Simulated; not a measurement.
# Ga2Te4Zn2, a composed functional: a self-consistent calculation at fixed positions

Program: an electronic-structure code (development build), plane waves with its own PAW datasets. The cell is a known structure type with other elements put in, then strained and with its atoms displaced. It was generated, and needn't be a real material.

## Input

Lengths are in Å, energies in eV and positions fractional. Keys for the starting density, mixing and convergence are left out.

```yaml
crystal:
  lattice:
    - [0.078902, 0.022141, 6.55657]
    - [4.128806, -3.9686, 3.313131]
    - [4.04317, 3.961865, -3.216254]
  atoms:
    - { symbol: Ga, position: [0.736406, 0.553286, 0.511076] }
    - { symbol: Ga, position: [0.251091, 0.477482, 0.511175] }
    - { symbol: Te, position: [0.697119, 0.494222, 0.846981] }
    - { symbol: Te, position: [0.185382, 0.137992, 0.492438] }
    - { symbol: Te, position: [0.337242, 0.494749, 0.187328] }
    - { symbol: Te, position: [0.824049, 0.871985, 0.509859] }
    - { symbol: Zn, position: [0.239742, 0.017842, 0.030595] }
    - { symbol: Zn, position: [0.767457, 0.023172, 0.026405] }
kpoints:
  mp_grid: { grid: [4, 3, 3], shift: [0.5, 0.0, 0.5] }
magnetization:
  spin_polarized: false
scf:
  occupations: { method: fermi_dirac }
  lower_state_search: "off"
hamiltonian:
  pseudopotentials: { kind: paw }
  xc: { exchange: r2scan, correlation: pbe }
basis:
  ecutwfc: 500
```

## Result

- Free energy: -42206.7092 eV per cell, -5275.8387 eV per atom (its zero depends on the PAW datasets)
- Energy extrapolated to zero smearing: -42206.6607 eV per cell
- Valence electrons: 114
- k-points at the start of the run: 18
- Spin: not polarised

Electrons near each atom are the smooth valence density's integral over a sphere (radii in Å: Ga 1.40, Te 1.40, Zn 1.40). The spheres may overlap, only waves up to 11 Å⁻¹ are summed, and the values aren't ionic charges.

| Atom | Electrons |
|---|---|
| Ga 1 | 12.21 |
| Ga 2 | 12.20 |
| Te 3 | 14.18 |
| Te 4 | 14.16 |
| Te 5 | 14.19 |
| Te 6 | 14.15 |
| Zn 7 | 10.78 |
| Zn 8 | 10.78 |

Long-wave Fourier components of the smooth valence density, as its integral over the cell times exp(-iG·r), in electrons:

| h k l | d, Å | Re | Im |
|---|---|---|---|
| 0 1 0 | 5.704 | -10.0 | -2.08 |
| 0 0 1 | 5.694 | -16.0 | -3.38 |
| 1 1 0 | 5.174 | -1.12 | -0.27 |
| 1 0 0 | 5.075 | 0.70 | 0.80 |
| 1 0 -1 | 5.054 | 8.67 | 0.66 |
| 1 1 -1 | 5.041 | 2.79 | -1.00 |
| 0 1 1 | 4.085 | 10.5 | -7.69 |
| 0 1 -1 | 3.976 | 13.6 | -0.79 |
| 2 1 -1 | 3.277 | 4.15 | -4.21 |
| 1 1 1 | 3.210 | 31.3 | -4.97 |
| 1 2 0 | 3.205 | -17.6 | 0.26 |
| 1 0 1 | 3.159 | -26.2 | 4.27 |
| 1 -1 -1 | 3.156 | -33.7 | -0.38 |
| 1 2 -1 | 3.146 | 24.8 | -0.37 |

This state isn't known to be the ground state.
